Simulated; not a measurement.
# Si4Ce2Ni2, PBE +U: a self-consistent calculation at fixed positions

Program: an electronic-structure code (development build), plane waves with its own PAW datasets. The cell is a known structure type with other elements put in, at an estimated volume. It was generated, and needn't be a real material.

## Input

Lengths are in Å, energies in eV and positions fractional. Keys for the starting density, mixing and convergence are left out.

```yaml
crystal:
  lattice:
    - [4.14027553, 0.0, 0.0]
    - [2.07013776, -8.18180998, 0.0]
    - [0.0, 0.0, -4.10247854]
  atoms:
    - { symbol: Si, position: [0.4572, 0.0856, 0.75] }
    - { symbol: Si, position: [0.5428, 0.9144, 0.25] }
    - { symbol: Ce, position: [0.1087, 0.7826, 0.75], spin: 1.0 }
    - { symbol: Ce, position: [0.8913, 0.2174, 0.25], spin: 1.0 }
    - { symbol: Si, position: [0.7483, 0.5034, 0.75] }
    - { symbol: Si, position: [0.2517, 0.4966, 0.25] }
    - { symbol: Ni, position: [0.3179, 0.3642, 0.75], spin: 2.0 }
    - { symbol: Ni, position: [0.6821, 0.6358, 0.25], spin: 2.0 }
kpoints:
  mp_grid: { grid: [5, 3, 5], shift: [0.0, 0.0, 0.5] }
magnetization:
  spin_polarized: true
scf:
  occupations: { method: fermi_dirac }
  lower_state_search: full
hamiltonian:
  pseudopotentials: { kind: paw }
  xc: pbe
  hubbard:
    projectors: all-electron-ortho-atomic
    sites:
      - { species: Ce, l: f, u: 5.71, j: 0.64 }
      - { species: Ni, l: d, u: 4.23, j: 0.66 }
basis:
  ecutwfc: 420
```

## Result

- Free energy: -27375.3669 eV per cell, -3421.9209 eV per atom (its zero depends on the PAW datasets)
- Energy extrapolated to zero smearing: -27375.3201 eV per cell
- Valence electrons: 76
- k-points at the start of the run: 38 (the crystal's symmetry wasn't imposed)
- Spin: collinear
- Total spin moment of the cell: about 0.0 μB

Electrons near each atom are the smooth valence density's integral over a sphere (radii in Å: Si 1.40, Ce 1.40, Ni 1.38). The spheres may overlap, only waves up to 11 Å⁻¹ are summed, and the values aren't ionic charges. The spin moments are the program's own, from other spheres that don't overlap.

| Atom | Electrons | Spin moment, μB |
|---|---|---|
| Si 1 | 3.48 | 0.00 |
| Si 2 | 3.48 | 0.00 |
| Ce 3 | 9.41 | 0.98 |
| Ce 4 | 9.41 | -0.98 |
| Si 5 | 3.58 | 0.00 |
| Si 6 | 3.58 | 0.00 |
| Ni 7 | 18.21 | -0.02 |
| Ni 8 | 18.21 | 0.02 |

Long-wave Fourier components of the smooth valence density, as its integral over the cell times exp(-iG·r), in electrons:

| h k l | d, Å | Re | Im |
|---|---|---|---|
| 0 1 0 | 8.182 | -19.4 | 0.00 |
| 0 2 0 | 4.091 | -11.0 | 0.00 |
| 1 0 0 | 4.014 | -5.99 | 0.00 |
| 1 1 0 | 4.014 | -5.99 | 0.00 |
| 0 1 1 | 3.667 | 12.2 | 0.00 |
| 0 1 -1 | 3.667 | -12.2 | 0.00 |
| 1 -1 0 | 3.298 | 20.7 | 0.00 |
| 1 2 0 | 3.298 | 20.7 | 0.00 |
| 0 2 1 | 2.897 | -28.2 | 0.00 |
| 0 2 -1 | 2.897 | 28.2 | 0.00 |
| 1 0 1 | 2.869 | 28.3 | 0.00 |
| 1 0 -1 | 2.869 | -28.3 | 0.00 |
| 1 1 1 | 2.869 | -28.3 | 0.00 |
| 1 1 -1 | 2.869 | 28.3 | 0.00 |

This state isn't known to be the ground state. An open f shell has many self-consistent states, and a run often ends in a higher one.
